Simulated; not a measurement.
# MnCo, revPBE with spin-orbit coupling: a self-consistent calculation at fixed positions

Program: an electronic-structure code (development build), plane waves with its own PAW datasets. The cell is a known structure type with other elements put in, at an estimated volume. It was generated, and needn't be a real material.

## Input

Lengths are in Å, energies in eV and positions fractional. Keys for the starting density, mixing and convergence are left out.

```yaml
crystal:
  lattice:
    - [2.67079844, 0.0, 0.0]
    - [-1.33539922, 2.3129793, 0.0]
    - [0.0, 0.0, 4.32669347]
  atoms:
    - { symbol: Mn, position: [0.333333333, 0.666666667, 0.25], spin: 2.96, spin_axis: [0.0, 0.0, 1.0] }
    - { symbol: Co, position: [0.666666667, 0.333333333, 0.75], spin: 1.97, spin_axis: [0.77471, 0.0, 0.63231] }
kpoints:
  mp_grid: { grid: [8, 8, 4], shift: [0.0, 0.0, 0.0] }
magnetization:
  noncollinear: true
  spin_orbit: true
scf:
  occupations: { method: gaussian, width: 0.1687 }
hamiltonian:
  pseudopotentials: { kind: paw_fr }
  xc: revpbe
basis:
  ecutwfc: 420
```

## Result

The moments were held by a constraint that the input above leaves out: spin_locking {"lock_directions": true}.

- Free energy: -9031.5910 eV per cell, -4515.7955 eV per atom (its zero depends on the PAW datasets)
- Energy extrapolated to zero smearing: -9031.5698 eV per cell
- Valence electrons: 32
- k-points at the start of the run: 144
- Spin: spinor wavefunctions
- Total spin moment of the cell: about (1.3, 0.0, 4.5) μB

Electrons near each atom are the smooth valence density's integral over a sphere (radii in Å: Mn 1.40, Co 1.39). The spheres may overlap, only waves up to 11 Å⁻¹ are summed, and the values aren't ionic charges. The spin moments are the program's own, under a smooth weight round each atom that overlaps its neighbours', so an atom can show some of a neighbour's spin and they needn't add up to the total.

| Atom | Electrons | Spin moment (x, y, z), μB |
|---|---|---|
| Mn 1 | 14.50 | 0.00, 0.00, 3.14 |
| Co 2 | 16.57 | 1.28, 0.00, 1.09 |

Long-wave Fourier components of the smooth valence density, as its integral over the cell times exp(-iG·r), in electrons:

| h k l | d, Å | Re | Im |
|---|---|---|---|
| 0 0 1 | 4.327 | 0.00 | 2.17 |
| 0 1 0 | 2.313 | -9.65 | -1.85 |
| 1 0 0 | 2.313 | -9.65 | 1.85 |
| 1 -1 0 | 2.313 | -9.65 | -1.85 |
| 0 0 2 | 2.163 | -18.2 | 0.00 |
| 0 1 1 | 2.040 | 15.0 | -1.00 |
| 0 1 -1 | 2.040 | -15.0 | 1.00 |
| 1 0 1 | 2.040 | -15.0 | -1.00 |
| 1 0 -1 | 2.040 | 15.0 | 1.00 |
| 1 -1 1 | 2.040 | 15.0 | -1.00 |
| 1 -1 -1 | 2.040 | -15.0 | 1.00 |
| 0 1 2 | 1.580 | 6.64 | 1.62 |
| 0 1 -2 | 1.580 | 6.64 | 1.62 |
| 1 0 2 | 1.580 | 6.64 | -1.62 |
